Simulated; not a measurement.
# Cs4Sn2As4, PBE: a self-consistent calculation at fixed positions

Program: an electronic-structure code (development build), plane waves with its own PAW datasets. The cell is a known structure type with other elements put in, then strained and with its atoms displaced. It was generated, and needn't be a real material.

## Input

Lengths are in Å, energies in eV and positions fractional. Keys for the starting density, mixing and convergence are left out.

```yaml
crystal:
  lattice:
    - [0.157406, 0.228692, 7.196487]
    - [7.066701, -3.67131, 3.633891]
    - [6.951252, 3.749967, -3.317037]
  atoms:
    - { symbol: Cs, position: [0.350457, 0.997351, 0.703792] }
    - { symbol: Cs, position: [0.660365, 0.986447, 0.293984] }
    - { symbol: Cs, position: [0.126558, 0.719893, 0.010157] }
    - { symbol: Cs, position: [0.861167, 0.300681, 0.000613] }
    - { symbol: Sn, position: [0.267662, 0.487857, 0.506856] }
    - { symbol: Sn, position: [0.774292, 0.494184, 0.500337] }
    - { symbol: As, position: [0.319057, 0.808261, 0.40957] }
    - { symbol: As, position: [0.681908, 0.21642, 0.581556] }
    - { symbol: As, position: [0.162194, 0.4301, 0.785021] }
    - { symbol: As, position: [0.819241, 0.585016, 0.203339] }
kpoints:
  mp_grid: { grid: [4, 3, 3], shift: [0.0, 0.0, 0.5] }
magnetization:
  spin_polarized: false
scf:
  occupations: { method: fermi_dirac, width: 0.0501 }
  lower_state_search: "off"
hamiltonian:
  pseudopotentials: { kind: paw }
  xc: pbe
basis:
  ecutwfc: 420
```

## Result

- Free energy: -54159.8160 eV per cell, -5415.9816 eV per atom (its zero depends on the PAW datasets)
- Energy extrapolated to zero smearing: -54159.8159 eV per cell
- Valence electrons: 124
- k-points at the start of the run: 19
- Spin: not polarised

Electrons near each atom are the smooth valence density's integral over a sphere (radii in Å: Cs 1.40, Sn 1.40, As 1.40). The spheres may overlap, only waves up to 11 Å⁻¹ are summed, and the values aren't ionic charges.

| Atom | Electrons |
|---|---|
| Cs 1 | 6.70 |
| Cs 2 | 6.70 |
| Cs 3 | 6.70 |
| Cs 4 | 6.70 |
| Sn 5 | 12.19 |
| Sn 6 | 12.24 |
| As 7 | 13.91 |
| As 8 | 14.02 |
| As 9 | 13.99 |
| As 10 | 14.00 |

Long-wave Fourier components of the smooth valence density, as its integral over the cell times exp(-iG·r), in electrons:

| h k l | d, Å | Re | Im |
|---|---|---|---|
| 0 1 1 | 7.004 | 31.5 | 0.47 |
| 0 0 1 | 6.731 | -31.2 | -0.40 |
| 0 1 0 | 6.681 | -30.6 | 0.15 |
| 1 1 0 | 6.507 | -3.79 | -2.19 |
| 1 0 -1 | 6.279 | 2.37 | 0.02 |
| 1 0 0 | 5.405 | 3.30 | 1.24 |
| 1 1 -1 | 5.073 | 0.92 | 0.53 |
| 1 1 1 | 4.363 | -26.8 | 0.22 |
| 1 -1 -1 | 4.200 | 27.6 | 1.81 |
| 1 2 0 | 4.159 | 30.2 | -3.67 |
| 1 0 -2 | 4.061 | -27.3 | 1.88 |
| 0 1 2 | 4.000 | -22.6 | 0.48 |
| 1 2 1 | 3.995 | -3.13 | 3.13 |
| 0 2 1 | 3.968 | -21.6 | -2.78 |

This state isn't known to be the ground state.
